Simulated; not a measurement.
# Eu2Mn2H2Ga2, PBE: a self-consistent calculation at fixed positions

Program: an electronic-structure code (development build), plane waves with its own PAW datasets. The cell is a known structure type with other elements put in, at an estimated volume. It was generated, and needn't be a real material.

## Input

Lengths are in Å, energies in eV and positions fractional. Keys for the starting density, mixing and convergence are left out.

```yaml
crystal:
  lattice:
    - [4.26372535, 0.0, 0.0]
    - [-4.26372535, 7.38499795, 0.0]
    - [0.0, 0.0, 4.93739543]
  atoms:
    - { symbol: Eu, position: [0.0, 0.0, 0.0], spin: 7.0 }
    - { symbol: Eu, position: [0.0, 0.5, 0.0], spin: 7.0 }
    - { symbol: Mn, position: [0.3333, 0.33335, 0.4521], spin: 4.5 }
    - { symbol: Mn, position: [0.3333, 0.83335, 0.4521], spin: 4.5 }
    - { symbol: H, position: [0.6667, 0.16665, 0.9366], spin: 0.0 }
    - { symbol: H, position: [0.6667, 0.66665, 0.9366], spin: 0.0 }
    - { symbol: Ga, position: [0.6667, 0.16665, 0.6006], spin: 0.0 }
    - { symbol: Ga, position: [0.6667, 0.66665, 0.6006], spin: 0.0 }
kpoints:
  mp_grid: { grid: [5, 3, 4], shift: [0.5, 0.5, 0.5] }
magnetization:
  spin_polarized: true
scf:
  occupations: { method: fermi_dirac, width: 0.0825 }
hamiltonian:
  pseudopotentials: { kind: paw }
  xc: pbe
basis:
  ecutwfc: 420
```

## Result

- Free energy: -32927.9268 eV per cell, -4115.9909 eV per atom (its zero depends on the PAW datasets)
- Energy extrapolated to zero smearing: -32927.8497 eV per cell
- Valence electrons: 92
- k-points at the start of the run: 30
- Spin: collinear
- Total spin moment of the cell: about 7.7 μB

Electrons near each atom are the smooth valence density's integral over a sphere (radii in Å: Eu 1.40, Mn 1.40, H 0.66, Ga 1.40). The spheres may overlap, only waves up to 11 Å⁻¹ are summed, and the values aren't ionic charges. The spin moments are the program's own, from other spheres that don't overlap.

| Atom | Electrons | Spin moment, μB |
|---|---|---|
| Eu 1 | 14.79 | 6.60 |
| Eu 2 | 14.79 | 6.60 |
| Mn 3 | 14.13 | -3.55 |
| Mn 4 | 14.13 | -3.55 |
| H 5 | 0.68 | -0.01 |
| H 6 | 0.68 | -0.01 |
| Ga 7 | 12.27 | 0.01 |
| Ga 8 | 12.27 | 0.01 |

Long-wave Fourier components of the smooth valence density, as its integral over the cell times exp(-iG·r), in electrons:

| h k l | d, Å | Re | Im |
|---|---|---|---|
| 0 0 1 | 4.937 | -14.5 | 6.33 |
| 0 2 0 | 3.692 | 0.32 | 1.20 |
| 1 0 0 | 3.692 | 0.32 | -1.20 |
| 1 -2 0 | 3.692 | 0.29 | 1.20 |
| 0 2 1 | 2.957 | 50.4 | -7.98 |
| 0 2 -1 | 2.957 | 20.6 | -2.91 |
| 1 0 1 | 2.957 | 20.6 | 2.91 |
| 1 0 -1 | 2.957 | 50.4 | 7.98 |
| 1 -2 1 | 2.957 | 50.4 | -7.98 |
| 1 -2 -1 | 2.957 | 20.7 | -2.91 |
| 0 0 2 | 2.469 | 36.9 | -4.33 |
| 1 2 0 | 2.132 | 44.8 | 0.00 |
| 1 -4 0 | 2.132 | 44.8 | 0.00 |
| 2 -2 0 | 2.132 | 44.8 | 0.00 |

This state isn't known to be the ground state.
